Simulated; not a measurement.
# LaSi2Rh2, PBE with spin-orbit coupling: a self-consistent calculation at fixed positions

Program: an electronic-structure code (development build), plane waves with its own PAW datasets. The cell is a known structure type with other elements put in, at an estimated volume. It was generated, and needn't be a real material.

## Input

Lengths are in Å, energies in eV and positions fractional. Keys for the starting density, mixing and convergence are left out.

```yaml
crystal:
  lattice:
    - [0.0, 4.078363, 0.0]
    - [4.078363, 0.0, 0.0]
    - [2.039181, 2.039181, -5.115716]
  atoms:
    - { symbol: La, position: [0.0, 0.0, 0.0] }
    - { symbol: Si, position: [0.38, 0.38, 0.24] }
    - { symbol: Si, position: [0.62, 0.62, 0.76] }
    - { symbol: Rh, position: [0.75, 0.25, 0.5] }
    - { symbol: Rh, position: [0.25, 0.75, 0.5] }
kpoints:
  mp_grid: { grid: [5, 5, 4], shift: [0.5, 0.5, 0.0] }
magnetization:
  noncollinear: true
  spin_orbit: true
scf:
  occupations: { method: fermi_dirac, width: 0.1354 }
hamiltonian:
  pseudopotentials: { kind: paw_fr }
  xc: pbe
basis:
  ecutwfc: 420
```

## Result

- Free energy: -20341.7131 eV per cell, -4068.3426 eV per atom (its zero depends on the PAW datasets)
- Energy extrapolated to zero smearing: -20341.6331 eV per cell
- Valence electrons: 53
- k-points at the start of the run: 33
- Spin: spinor wavefunctions, with every site's spin moment under 0.01 μB

Electrons near each atom are the smooth valence density's integral over a sphere (radii in Å: La 1.40, Si 1.40, Rh 1.40). The spheres may overlap, only waves up to 11 Å⁻¹ are summed, and the values aren't ionic charges.

| Atom | Electrons |
|---|---|
| La 1 | 8.30 |
| Si 2 | 3.81 |
| Si 3 | 3.81 |
| Rh 4 | 16.50 |
| Rh 5 | 16.50 |

Long-wave Fourier components of the smooth valence density, as its integral over the cell times exp(-iG·r), in electrons:

| h k l | d, Å | Re | Im |
|---|---|---|---|
| 0 0 1 | 5.116 | -20.9 | 0.00 |
| 0 1 0 | 3.788 | 3.00 | 0.00 |
| 0 1 1 | 3.788 | 3.00 | 0.00 |
| 1 0 0 | 3.788 | 3.00 | 0.00 |
| 1 0 1 | 3.788 | 3.00 | 0.00 |
| 1 1 1 | 2.884 | -15.1 | 0.00 |
| 1 -1 0 | 2.884 | -15.1 | 0.00 |
| 0 1 2 | 2.616 | 3.92 | 0.00 |
| 0 1 -1 | 2.616 | 3.91 | 0.00 |
| 1 0 2 | 2.616 | 3.92 | 0.00 |
| 1 0 -1 | 2.616 | 3.91 | 0.00 |
| 0 0 2 | 2.558 | 19.9 | 0.00 |
| 1 1 0 | 2.512 | 20.8 | 0.00 |
| 1 1 2 | 2.512 | 20.8 | 0.00 |

This state isn't known to be the ground state.
